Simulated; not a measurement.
# Ba2TiBrO2, B3LYP: a self-consistent calculation at fixed positions

Program: an electronic-structure code (development build), plane waves with its own PAW datasets. The cell is a known structure type with other elements put in, at an estimated volume. It was generated, and needn't be a real material.

## Input

Lengths are in Å, energies in eV and positions fractional. Keys for the starting density, mixing and convergence are left out.

```yaml
crystal:
  lattice:
    - [4.257833, 0.0, 0.0]
    - [-2.128916, 3.687396, 0.0]
    - [-2.128916, 1.229132, 9.752595]
  atoms:
    - { symbol: Ba, position: [0.7475, 0.2525, 0.2425] }
    - { symbol: Ba, position: [0.2525, 0.7475, 0.7575] }
    - { symbol: Ti, position: [0.5, 0.5, 0.5], spin: 1.0 }
    - { symbol: Br, position: [0.0, 0.0, 0.0] }
    - { symbol: O, position: [0.439, 0.561, 0.317] }
    - { symbol: O, position: [0.561, 0.439, 0.683] }
kpoints:
  mp_grid: { grid: [5, 5, 2], shift: [0, 0, 0] }
magnetization:
  spin_polarized: true
scf:
  occupations: { method: fermi_dirac, width: 0.042 }
hamiltonian:
  pseudopotentials: { kind: paw }
  xc: b3lyp
basis:
  ecutwfc: 420
```

## Result

- Free energy: -18377.5447 eV per cell, -3062.9241 eV per atom (its zero depends on the PAW datasets)
- Energy extrapolated to zero smearing: -18377.5445 eV per cell
- Valence electrons: 51
- k-points at the start of the run: 18
- Spin: collinear
- Total spin moment of the cell: about 1.1 μB

Electrons near each atom are the smooth valence density's integral over a sphere (radii in Å: Ba 1.40, Ti 1.40, Br 1.40, O 0.95). The spheres may overlap, only waves up to 11 Å⁻¹ are summed, and the values aren't ionic charges. The spin moments are the program's own, from other spheres that don't overlap.

| Atom | Electrons | Spin moment, μB |
|---|---|---|
| Ba 1 | 7.41 | 0.01 |
| Ba 2 | 7.41 | 0.01 |
| Ti 3 | 11.73 | 0.55 |
| Br 4 | 6.16 | 0.00 |
| O 5 | 5.80 | -0.01 |
| O 6 | 5.80 | -0.01 |

Long-wave Fourier components of the smooth valence density, as its integral over the cell times exp(-iG·r), in electrons:

| h k l | d, Å | Re | Im |
|---|---|---|---|
| 0 0 1 | 9.753 | -8.89 | 0.00 |
| 0 0 2 | 4.876 | -5.15 | 0.00 |
| 0 1 0 | 3.659 | -14.0 | 0.00 |
| 1 -1 -1 | 3.659 | -13.9 | 0.00 |
| 1 0 0 | 3.659 | -14.0 | 0.00 |
| 0 1 1 | 3.576 | 10.1 | 0.00 |
| 1 -1 0 | 3.576 | 10.1 | 0.00 |
| 1 0 -1 | 3.576 | 10.1 | 0.00 |
| 0 1 -1 | 3.293 | 19.6 | 0.00 |
| 1 -1 -2 | 3.293 | 19.5 | 0.00 |
| 1 0 1 | 3.293 | 19.6 | 0.00 |
| 0 0 3 | 3.251 | 3.56 | 0.00 |
| 0 1 2 | 3.120 | -1.64 | 0.00 |
| 1 0 -2 | 3.120 | -1.64 | 0.00 |

This state isn't known to be the ground state. A hybrid can settle in a wrong state on a partly filled d or f shell, so these values are doubtful.
